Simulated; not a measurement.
# O7Mg2P2, a composed functional: a self-consistent calculation at fixed positions

Program: an electronic-structure code (development build), plane waves with its own PAW datasets. The cell is strained, with displaced atoms. It was generated, and needn't be a real material.

## Input

Lengths are in Å, energies in eV and positions fractional. Keys for the starting density, mixing and convergence are left out.

```yaml
crystal:
  lattice:
    - [3.281794, 4.29226, 0.014894]
    - [3.109163, -4.156948, -0.081277]
    - [1.12518, -0.027934, -4.348443]
  atoms:
    - { symbol: O, position: [0.001611, 0.009451, 0.98951] }
    - { symbol: O, position: [0.391405, 0.0846, 0.296982] }
    - { symbol: O, position: [0.921003, 0.614921, 0.71507] }
    - { symbol: O, position: [0.609018, 0.912478, 0.711333] }
    - { symbol: O, position: [0.094491, 0.37048, 0.265123] }
    - { symbol: Mg, position: [0.32344, 0.687434, 0.484467] }
    - { symbol: Mg, position: [0.69738, 0.288853, 0.493914] }
    - { symbol: P, position: [0.199865, 0.203501, 0.10302] }
    - { symbol: P, position: [0.793539, 0.777757, 0.899449] }
    - { symbol: O, position: [0.396925, 0.409908, 0.792487] }
    - { symbol: O, position: [0.603023, 0.584575, 0.2208] }
kpoints:
  mp_grid: { grid: [4, 4, 4], shift: [0.0, 0.0, 0.5] }
magnetization:
  spin_polarized: false
scf:
  occupations: { method: fermi_dirac }
  lower_state_search: "off"
hamiltonian:
  pseudopotentials: { kind: paw }
  xc: { exchange: r2scan, correlation: pbesol }
basis:
  ecutwfc: 500
```

## Result

- Free energy: -9379.6135 eV per cell, -852.6921 eV per atom (its zero depends on the PAW datasets)
- Energy extrapolated to zero smearing: -9379.6135 eV per cell
- Valence electrons: 72
- k-points at the start of the run: 32
- Spin: not polarised

Electrons near each atom are the smooth valence density's integral over a sphere (radii in Å: O 0.95, Mg 1.40, P 1.39). The spheres may overlap, only waves up to 11 Å⁻¹ are summed, and the values aren't ionic charges.

| Atom | Electrons |
|---|---|
| O 1 | 6.23 |
| O 2 | 5.91 |
| O 3 | 5.98 |
| O 4 | 5.92 |
| O 5 | 6.13 |
| Mg 6 | 9.58 |
| Mg 7 | 9.53 |
| P 8 | 10.04 |
| P 9 | 8.93 |
| O 10 | 5.93 |
| O 11 | 5.93 |

Long-wave Fourier components of the smooth valence density, as its integral over the cell times exp(-iG·r), in electrons:

| h k l | d, Å | Re | Im |
|---|---|---|---|
| 1 0 0 | 5.092 | -7.44 | -0.10 |
| 0 1 0 | 4.873 | -6.40 | -1.12 |
| 0 0 1 | 4.336 | -8.79 | -0.88 |
| 1 -1 0 | 4.221 | 2.69 | 1.87 |
| 1 0 1 | 3.688 | 2.56 | 0.09 |
| 0 1 1 | 3.664 | -1.46 | 0.04 |
| 1 1 0 | 3.083 | 1.14 | -0.40 |
| 1 -1 -1 | 3.061 | 20.8 | -0.75 |
| 1 0 -1 | 3.015 | 16.5 | -1.53 |
| 1 -1 1 | 2.989 | 20.5 | -0.45 |
| 0 1 -1 | 2.934 | 13.7 | -0.83 |
| 1 1 1 | 2.895 | -19.2 | -1.11 |
| 2 -1 0 | 2.606 | 10.1 | -2.48 |
| 2 0 0 | 2.546 | 0.73 | 0.65 |

This state isn't known to be the ground state.
